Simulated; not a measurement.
# Ir2Nb2, r2SCAN: a self-consistent calculation at fixed positions

Program: an electronic-structure code (development build), plane waves with its own PAW datasets. The cell matches entry 2310905 of the Crystallography Open Database, at 1.034 times its volume per atom.

## Input

Lengths are in Å, energies in eV and positions fractional. Keys for the starting density, mixing and convergence are left out.

```yaml
crystal:
  lattice:
    - [4.07266382, 0.0, 0.0]
    - [0.0, 4.07266382, 0.0]
    - [0.0, 0.0, 3.90680415]
  atoms:
    - { symbol: Ir, position: [0.0, 0.0, 0.0] }
    - { symbol: Nb, position: [0.0, 0.5, 0.5] }
    - { symbol: Nb, position: [0.5, 0.0, 0.5] }
    - { symbol: Ir, position: [0.5, 0.5, 0.0] }
kpoints:
  mp_grid: { grid: [5, 5, 5], shift: [0.5, 0.5, 0.5] }
magnetization:
  spin_polarized: false
scf:
  occupations: { method: fermi_dirac }
  lower_state_search: "off"
hamiltonian:
  pseudopotentials: { kind: paw }
  xc: r2scan
basis:
  ecutwfc: 500
```

## Result

- Free energy: -33027.0923 eV per cell, -8256.7731 eV per atom (its zero depends on the PAW datasets)
- Energy extrapolated to zero smearing: -33027.0370 eV per cell
- Valence electrons: 60
- k-points at the start of the run: 18
- Spin: not polarised

Electrons near each atom are the smooth valence density's integral over a sphere (radii in Å: Ir 1.40, Nb 1.40). The spheres may overlap, only waves up to 11 Å⁻¹ are summed, and the values aren't ionic charges.

| Atom | Electrons |
|---|---|
| Ir 1 | 16.14 |
| Nb 2 | 11.45 |
| Nb 3 | 11.45 |
| Ir 4 | 16.14 |

Long-wave Fourier components of the smooth valence density, as its integral over the cell times exp(-iG·r), in electrons:

| h k l | d, Å | Re | Im |
|---|---|---|---|
| 0 0 1 | 3.907 | 7.28 | 0.00 |
| 1 1 0 | 2.880 | 6.29 | 0.00 |
| 1 -1 0 | 2.880 | 6.29 | 0.00 |
| 1 1 1 | 2.318 | 24.0 | 0.00 |
| 1 1 -1 | 2.318 | 24.0 | 0.00 |
| 1 -1 1 | 2.318 | 24.0 | 0.00 |
| 1 -1 -1 | 2.318 | 24.0 | 0.00 |
| 0 2 0 | 2.036 | 19.2 | 0.00 |
| 2 0 0 | 2.036 | 19.2 | 0.00 |
| 0 0 2 | 1.953 | 17.8 | 0.00 |
| 0 2 1 | 1.806 | 3.29 | 0.00 |
| 0 2 -1 | 1.806 | 3.29 | 0.00 |
| 2 0 1 | 1.806 | 3.29 | 0.00 |
| 2 0 -1 | 1.806 | 3.29 | 0.00 |

This state isn't known to be the ground state.
